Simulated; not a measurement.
# Ni2S2Si, PBE: a self-consistent calculation at fixed positions

Program: an electronic-structure code (development build), plane waves with its own PAW datasets. The cell is a known structure type with other elements put in, at an estimated volume. It was generated, and needn't be a real material.

## Input

Lengths are in Å, energies in eV and positions fractional. Keys for the starting density, mixing and convergence are left out.

```yaml
crystal:
  lattice:
    - [1.63369292, 2.82963286, 0.0]
    - [-1.63369292, 2.82963286, 0.0]
    - [0.0, -1.8864219, 8.47118402]
  atoms:
    - { symbol: Ni, position: [0.374, 0.374, 0.122], spin: 2, spin_axis: [1.0, 0.0, 0.0] }
    - { symbol: Ni, position: [0.626, 0.626, 0.878], spin: 2, spin_axis: [-0.5, 0.86602, 0.0] }
    - { symbol: S, position: [0.23, 0.23, 0.69] }
    - { symbol: S, position: [0.77, 0.77, 0.31] }
    - { symbol: Si, position: [0.0, 0.0, 0.0] }
kpoints:
  mp_grid: { grid: [6, 6, 2], shift: [0.0, 0.0, 0.0] }
magnetization:
  noncollinear: true
  spin_orbit: false
scf:
  occupations: { method: methfessel_paxton, width: 0.0344 }
hamiltonian:
  pseudopotentials: { kind: paw }
  xc: pbe
basis:
  ecutwfc: 420
```

## Result

- Free energy: -14118.3273 eV per cell, -2823.6655 eV per atom (its zero depends on the PAW datasets)
- Energy extrapolated to zero smearing: -14118.3271 eV per cell
- Valence electrons: 52
- k-points at the start of the run: 26
- Spin: spinor wavefunctions
- Total spin moment of the cell: about (0.0, 0.1, 0.0) μB

Electrons near each atom are the smooth valence density's integral over a sphere (radii in Å: Ni 1.38, S 1.32, Si 1.40). The spheres may overlap, only waves up to 11 Å⁻¹ are summed, and the values aren't ionic charges. The spin moments are the program's own, under a smooth weight round each atom that overlaps its neighbours', so an atom can show some of a neighbour's spin and they needn't add up to the total.

| Atom | Electrons | Spin moment (x, y, z), μB |
|---|---|---|
| Ni 1 | 18.20 | 0.01, 0.02, 0.00 |
| Ni 2 | 18.20 | 0.01, 0.02, 0.00 |
| S 3 | 5.08 | 0.01, 0.01, 0.00 |
| S 4 | 5.08 | 0.01, 0.01, 0.00 |
| Si 5 | 4.52 | 0.00, 0.01, 0.00 |

Long-wave Fourier components of the smooth valence density, as its integral over the cell times exp(-iG·r), in electrons:

| h k l | d, Å | Re | Im |
|---|---|---|---|
| 0 0 1 | 8.471 | 24.3 | 0.00 |
| 0 0 2 | 4.236 | -2.38 | 0.00 |
| 0 0 3 | 2.824 | -12.4 | 0.00 |
| 0 1 0 | 2.812 | -17.0 | 0.00 |
| 1 0 0 | 2.812 | -17.0 | 0.00 |
| 1 1 -1 | 2.812 | -17.0 | 0.00 |
| 0 1 -1 | 2.762 | -3.77 | 0.00 |
| 1 0 -1 | 2.762 | -3.77 | 0.00 |
| 1 1 0 | 2.762 | -3.76 | 0.00 |
| 0 1 1 | 2.585 | -21.1 | 0.00 |
| 1 0 1 | 2.585 | -21.1 | 0.00 |
| 1 1 -2 | 2.585 | -21.1 | 0.00 |
| 0 1 -2 | 2.472 | 19.1 | 0.00 |
| 1 0 -2 | 2.472 | 19.1 | 0.00 |

This state isn't known to be the ground state.
